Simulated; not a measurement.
# MgCRh3, HSE06: a self-consistent calculation at fixed positions

Program: an electronic-structure code (development build), plane waves with its own PAW datasets. The cell is a known structure type with other elements put in, then strained and with its atoms displaced. It was generated, and needn't be a real material.

## Input

Lengths are in Å, energies in eV and positions fractional. Keys for the starting density, mixing and convergence are left out.

```yaml
crystal:
  lattice:
    - [3.931024, 0.01185, -0.012336]
    - [0.01185, 3.971965, -0.002117]
    - [-0.012336, -0.002117, 3.94968]
  atoms:
    - { symbol: Mg, position: [0.997088, 0.999941, 0.977175] }
    - { symbol: C, position: [0.532054, 0.511631, 0.486526] }
    - { symbol: Rh, position: [0.00478, 0.477252, 0.539962] }
    - { symbol: Rh, position: [0.497143, 0.992646, 0.519465] }
    - { symbol: Rh, position: [0.477118, 0.486218, 0.001133] }
kpoints:
  mp_grid: { grid: [3, 3, 3], shift: [0, 0, 0] }
magnetization:
  spin_polarized: false
scf:
  occupations: { method: fermi_dirac, width: 0.0136 }
hamiltonian:
  pseudopotentials: { kind: paw }
  xc: hse06
basis:
  ecutwfc: 420
```

## Result

The hybrid ran on the mesh above. Its free energy and density were then corrected to a 5×5×5 mesh, by adding the change that a PBE run showed between the two meshes.

- Free energy: -21390.7017 eV per cell, -4278.1403 eV per atom (its zero depends on the PAW datasets)
- Valence electrons: 65
- k-points at the start of the run: 14
- Spin: not polarised

Electrons near each atom are the smooth valence density's integral over a sphere (radii in Å: Mg 1.40, C 1.06, Rh 1.40). The spheres may overlap, only waves up to 11 Å⁻¹ are summed, and the values aren't ionic charges.

| Atom | Electrons |
|---|---|
| Mg 1 | 9.29 |
| C 2 | 4.42 |
| Rh 3 | 16.86 |
| Rh 4 | 16.78 |
| Rh 5 | 16.80 |

Long-wave Fourier components of the smooth valence density, as its integral over the cell times exp(-iG·r), in electrons:

| h k l | d, Å | Re | Im |
|---|---|---|---|
| 0 1 0 | 3.972 | -7.57 | -2.15 |
| 0 0 1 | 3.950 | -7.29 | 5.61 |
| 1 0 0 | 3.931 | -7.52 | -1.74 |
| 1 1 0 | 2.802 | -1.44 | 0.01 |
| 0 1 -1 | 2.802 | -1.85 | -0.15 |
| 0 1 1 | 2.799 | -1.23 | -0.10 |
| 1 0 -1 | 2.795 | -1.05 | -3.84 |
| 1 -1 0 | 2.786 | -1.04 | 2.44 |
| 1 0 1 | 2.777 | -0.81 | 1.24 |
| 1 1 -1 | 2.291 | 27.9 | 6.06 |
| 1 -1 -1 | 2.280 | 28.6 | 1.45 |
| 1 1 1 | 2.280 | 28.3 | 1.52 |
| 1 -1 1 | 2.272 | 27.7 | -3.02 |
| 0 2 0 | 1.986 | 26.2 | 3.40 |

This state isn't known to be the ground state.
